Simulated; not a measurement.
# La2Cu2Ga5, a composed functional: a self-consistent calculation at fixed positions

Program: an electronic-structure code (development build), plane waves with its own PAW datasets. The cell is a crystal's, with a point defect. It was generated, and needn't be a real material.

## Input

Lengths are in Å, energies in eV and positions fractional. Keys for the starting density, mixing and convergence are left out.

```yaml
crystal:
  lattice:
    - [-2.220498, 2.256456, 5.364177]
    - [4.397678, -0.030839, -0.005116]
    - [2.158821, 6.630802, -5.332654]
  atoms:
    - { symbol: La, position: [0.207115, 0.102957, 0.951332] }
    - { symbol: La, position: [0.715894, 0.164569, 0.448949] }
    - { symbol: Cu, position: [0.268809, 0.538366, 0.219857] }
    - { symbol: Cu, position: [0.776981, 0.494885, 0.729505] }
    - { symbol: Ga, position: [0.347415, 0.393629, 0.566041] }
    - { symbol: Ga, position: [0.78966, 0.396326, 0.05522] }
    - { symbol: Ga, position: [0.075782, 0.839515, 0.317702] }
    - { symbol: Ga, position: [0.113363, 0.703156, 0.612182] }
    - { symbol: Ga, position: [0.615069, 0.721218, 0.129567] }
kpoints:
  mp_grid: { grid: [3, 5, 3], shift: [0.5, 0.0, 0.0] }
magnetization:
  spin_polarized: false
scf:
  occupations: { method: fermi_dirac }
  lower_state_search: "off"
hamiltonian:
  pseudopotentials: { kind: paw }
  xc: { exchange: r2scan, correlation: pbe }
basis:
  ecutwfc: 500
```

## Result

- Free energy: -44740.4498 eV per cell, -4971.1611 eV per atom (its zero depends on the PAW datasets)
- Energy extrapolated to zero smearing: -44740.3946 eV per cell
- Valence electrons: 125
- k-points at the start of the run: 23
- Spin: not polarised

Electrons near each atom are the smooth valence density's integral over a sphere (radii in Å: La 1.40, Cu 1.40, Ga 1.40). The spheres may overlap, only waves up to 11 Å⁻¹ are summed, and the values aren't ionic charges.

| Atom | Electrons |
|---|---|
| La 1 | 8.08 |
| La 2 | 8.14 |
| Cu 3 | 18.55 |
| Cu 4 | 18.43 |
| Ga 5 | 11.98 |
| Ga 6 | 12.00 |
| Ga 7 | 12.03 |
| Ga 8 | 12.20 |
| Ga 9 | 12.18 |

Long-wave Fourier components of the smooth valence density, as its integral over the cell times exp(-iG·r), in electrons:

| h k l | d, Å | Re | Im |
|---|---|---|---|
| 0 0 1 | 8.187 | -4.53 | -11.3 |
| 1 0 0 | 5.585 | 7.77 | -3.48 |
| 1 0 -1 | 5.354 | 10.9 | 7.44 |
| 1 0 1 | 4.114 | -21.7 | 17.8 |
| 0 0 2 | 4.094 | -11.9 | -30.7 |
| 1 -1 -1 | 4.071 | -23.9 | 7.94 |
| 0 1 0 | 4.064 | -40.4 | 11.1 |
| 1 -1 0 | 3.901 | -4.08 | -14.4 |
| 0 1 1 | 3.856 | 12.2 | -8.28 |
| 1 0 -2 | 3.848 | -8.57 | -6.53 |
| 0 1 -1 | 3.457 | -13.5 | 4.00 |
| 1 -1 -2 | 3.434 | -6.58 | 1.57 |
| 1 -1 1 | 3.147 | 28.7 | 0.72 |
| 0 1 2 | 3.104 | 26.6 | 10.2 |

This state isn't known to be the ground state.
